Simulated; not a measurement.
# CoSe2, PBE0: a self-consistent calculation at fixed positions

Program: an electronic-structure code (development build), plane waves with its own PAW datasets. The cell is a known structure type with other elements put in, at an estimated volume. It was generated, and needn't be a real material.

## Input

Lengths are in Å, energies in eV and positions fractional. Keys for the starting density, mixing and convergence are left out.

```yaml
crystal:
  lattice:
    - [1.741042, 3.01557, 0.0]
    - [-1.741042, 3.01557, 0.0]
    - [0.0, 0.0, 5.611622]
  atoms:
    - { symbol: Co, position: [0.0, 0.0, 0.0], spin: 3.0 }
    - { symbol: Se, position: [0.33333, 0.33334, 0.2492], spin: 0.0 }
    - { symbol: Se, position: [0.66667, 0.66666, 0.7508], spin: 0.0 }
kpoints:
  mp_grid: { grid: [6, 6, 3], shift: [0, 0, 0] }
magnetization:
  spin_polarized: true
scf:
  occupations: { method: fermi_dirac, width: 0.0762 }
hamiltonian:
  pseudopotentials: { kind: paw }
  xc: pbe0
basis:
  ecutwfc: 420
```

## Result

- Free energy: -16065.6442 eV per cell, -5355.2147 eV per atom (its zero depends on the PAW datasets)
- Energy extrapolated to zero smearing: -16065.6411 eV per cell
- Valence electrons: 49
- k-points at the start of the run: 17
- Spin: collinear
- Total spin moment of the cell: about 1.0 μB

Electrons near each atom are the smooth valence density's integral over a sphere (radii in Å: Co 1.39, Se 1.40). The spheres may overlap, only waves up to 11 Å⁻¹ are summed, and the values aren't ionic charges. The spin moments are the program's own, from other spheres that don't overlap.

| Atom | Electrons | Spin moment, μB |
|---|---|---|
| Co 1 | 16.69 | 1.91 |
| Se 2 | 14.99 | -0.30 |
| Se 3 | 14.99 | -0.30 |

Long-wave Fourier components of the smooth valence density, as the integral over the cell of the density times exp(-iG·r), in electrons:

| h k l | d, Å | Re | Im |
|---|---|---|---|
| 0 0 1 | 5.612 | 15.5 | 0.00 |
| 1 0 0 | 3.016 | 1.70 | 0.00 |
| 0 1 0 | 3.016 | 1.67 | 0.00 |
| 1 1 0 | 3.016 | 1.67 | 0.00 |
| 0 0 2 | 2.806 | -8.65 | 0.00 |
| 1 0 1 | 2.656 | -5.59 | 0.00 |
| 1 0 -1 | 2.656 | 28.9 | 0.00 |
| 0 1 1 | 2.656 | -5.65 | 0.00 |
| 0 1 -1 | 2.656 | 28.9 | 0.00 |
| 1 1 1 | 2.656 | 28.9 | 0.00 |
| 1 1 -1 | 2.656 | -5.65 | 0.00 |
| 1 0 2 | 2.054 | 17.6 | 0.00 |
| 1 0 -2 | 2.054 | 17.7 | 0.00 |
| 0 1 2 | 2.054 | 17.5 | 0.00 |

This state isn't known to be the ground state.
